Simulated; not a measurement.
# PtSbNd, r2SCAN with spin-orbit coupling: a self-consistent calculation at fixed positions

Program: an electronic-structure code (development build), plane waves with its own PAW datasets. The cell is a known structure type with other elements put in, at an estimated volume. It was generated, and needn't be a real material.

## Input

Lengths are in Å, energies in eV and positions fractional. Keys for the starting density, mixing and convergence are left out.

```yaml
crystal:
  lattice:
    - [0.0, 3.354782, 3.354782]
    - [3.354782, 0.0, 3.354782]
    - [3.354782, 3.354782, 0.0]
  atoms:
    - { symbol: Pt, position: [0.25, 0.25, 0.25] }
    - { symbol: Sb, position: [0.0, 0.0, 0.0] }
    - { symbol: Nd, position: [0.5, 0.5, 0.5], spin: 3, spin_axis: [0.54048, 0.04862, -0.83995] }
kpoints:
  mp_grid: { grid: [5, 5, 5], shift: [0.0, 0.0, 0.0] }
magnetization:
  noncollinear: true
  spin_orbit: true
scf:
  occupations: { method: fermi_dirac, width: 0.0674 }
hamiltonian:
  pseudopotentials: { kind: paw_fr }
  xc: r2scan
basis:
  ecutwfc: 500
```

## Result

- Free energy: -26333.3270 eV per cell, -8777.7757 eV per atom (its zero depends on the PAW datasets)
- Energy extrapolated to zero smearing: -26333.3228 eV per cell
- Valence electrons: 47
- k-points at the start of the run: 125
- Spin: spinor wavefunctions
- Total spin moment of the cell: about (1.6, 0.1, -2.5) μB

Electrons near each atom are the smooth valence density's integral over a sphere (radii in Å: Pt 1.40, Sb 1.40, Nd 1.40). The spheres may overlap, only waves up to 11 Å⁻¹ are summed, and the values aren't ionic charges. The spin moments are the program's own, under a smooth weight round each atom that overlaps its neighbours', so an atom can show some of a neighbour's spin and they needn't add up to the total.

| Atom | Electrons | Spin moment (x, y, z), μB |
|---|---|---|
| Pt 1 | 17.10 | -0.03, 0.00, 0.04 |
| Sb 2 | 13.16 | -0.01, 0.00, 0.02 |
| Nd 3 | 11.58 | 1.54, 0.14, -2.40 |

Long-wave Fourier components of the smooth valence density, as the integral over the cell of the density times exp(-iG·r), in electrons:

| h k l | d, Å | Re | Im |
|---|---|---|---|
| 1 1 1 | 3.874 | 2.12 | 13.3 |
| 0 0 1 | 3.874 | 2.12 | -13.3 |
| 0 1 0 | 3.874 | 2.12 | -13.3 |
| 1 0 0 | 3.874 | 2.12 | -13.3 |
| 0 1 1 | 3.355 | 5.14 | 0.01 |
| 1 0 1 | 3.355 | 5.14 | -0.01 |
| 1 1 0 | 3.355 | 5.14 | -0.01 |
| 1 1 2 | 2.372 | 19.9 | 0.00 |
| 1 2 1 | 2.372 | 19.9 | 0.00 |
| 1 -1 0 | 2.372 | 19.9 | 0.01 |
| 2 1 1 | 2.372 | 19.9 | 0.01 |
| 0 1 -1 | 2.372 | 19.9 | 0.00 |
| 1 0 -1 | 2.372 | 19.9 | 0.01 |
| 0 1 2 | 2.023 | 2.66 | 6.39 |

This state isn't known to be the ground state. An open f shell has many self-consistent states, and a run often ends in a higher one.
